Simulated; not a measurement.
# Fe2F6, r2SCAN +U with spin-orbit coupling: a self-consistent calculation at fixed positions

Program: an electronic-structure code (development build), plane waves with its own PAW datasets. The cell is a known structure type with other elements put in, at an estimated volume. It was generated, and needn't be a real material.

## Input

Lengths are in Å, energies in eV and positions fractional. Keys for the starting density, mixing and convergence are left out.

```yaml
crystal:
  lattice:
    - [0.0, 3.825163, 3.825163]
    - [3.825163, 0.0, 3.825163]
    - [3.825163, 3.825163, 0.0]
  atoms:
    - { symbol: Fe, position: [0.0, 0.0, 0.0], spin: 4, spin_axis: [0.70711, 0.70711, 0.0] }
    - { symbol: Fe, position: [0.5, 0.5, 0.5], spin: -4, spin_axis: [0.70711, 0.70711, 0.0] }
    - { symbol: F, position: [0.724, 0.276, 0.276] }
    - { symbol: F, position: [0.276, 0.724, 0.276] }
    - { symbol: F, position: [0.276, 0.724, 0.724] }
    - { symbol: F, position: [0.724, 0.276, 0.724] }
    - { symbol: F, position: [0.276, 0.276, 0.724] }
    - { symbol: F, position: [0.724, 0.724, 0.276] }
kpoints:
  mp_grid: { grid: [4, 4, 4], shift: [0.0, 0.0, 0.0] }
magnetization:
  noncollinear: true
  spin_orbit: true
scf:
  occupations: { method: fermi_dirac }
hamiltonian:
  pseudopotentials: { kind: paw_fr }
  xc: r2scan
  hubbard:
    projectors: all-electron-ortho-atomic
    sites: [{ species: Fe, l: d, u_eff: 3.41 }]
basis:
  ecutwfc: 500
```

## Result

- Free energy: -13824.8718 eV per cell, -1728.1090 eV per atom (its zero depends on the PAW datasets)
- Energy extrapolated to zero smearing: -13824.8713 eV per cell
- Valence electrons: 74
- k-points at the start of the run: 18
- Spin: spinor wavefunctions
- Total spin moment of the cell: about (0.0, 0.0, 0.0) μB

Electrons near each atom are the smooth valence density's integral over a sphere (radii in Å: Fe 1.40, F 0.96). The spheres may overlap, only waves up to 11 Å⁻¹ are summed, and the values aren't ionic charges. The spin moments are the program's own, under a smooth weight round each atom that overlaps its neighbours', so an atom can show some of a neighbour's spin and they needn't add up to the total.

| Atom | Electrons | Spin moment (x, y, z), μB |
|---|---|---|
| Fe 1 | 14.75 | 2.85, 2.85, 0.00 |
| Fe 2 | 19.33 | -2.78, -2.78, 0.00 |
| F 3 | 6.84 | -0.24, -0.24, 0.00 |
| F 4 | 6.84 | -0.24, -0.24, 0.00 |
| F 5 | 6.84 | -0.24, -0.24, 0.00 |
| F 6 | 6.84 | -0.24, -0.24, 0.00 |
| F 7 | 6.84 | -0.24, -0.24, 0.00 |
| F 8 | 6.84 | -0.24, -0.24, 0.00 |

Eigenvalues of the Hubbard occupation matrices (spin and orbital together):

- Fe 1 3d: 0.04 0.04 0.04 0.29 0.29 0.99 0.99 0.99 0.99 0.99
- Fe 2 3d: 0.11 0.11 0.11 0.23 0.23 0.93 0.93 0.99 0.99 0.99

Long-wave Fourier components of the smooth valence density, as its integral over the cell times exp(-iG·r), in electrons:

| h k l | d, Å | Re | Im |
|---|---|---|---|
| 0 1 0 | 4.417 | -6.26 | 0.00 |
| 1 0 0 | 4.417 | -6.26 | 0.00 |
| 0 0 1 | 4.417 | -6.26 | 0.00 |
| 1 1 1 | 4.417 | -6.26 | 0.00 |
| 1 1 0 | 3.825 | 37.4 | 0.00 |
| 0 1 1 | 3.825 | 37.4 | 0.00 |
| 1 0 1 | 3.825 | 37.4 | 0.00 |
| 1 -1 0 | 2.705 | 11.5 | 0.00 |
| 0 1 -1 | 2.705 | 11.5 | 0.00 |
| 1 0 -1 | 2.705 | 11.5 | 0.00 |
| 1 2 1 | 2.705 | 11.5 | 0.00 |
| 2 1 1 | 2.705 | 11.5 | 0.00 |
| 1 1 2 | 2.705 | 11.5 | 0.00 |
| 0 2 1 | 2.307 | 1.38 | 0.00 |

This state isn't known to be the ground state.
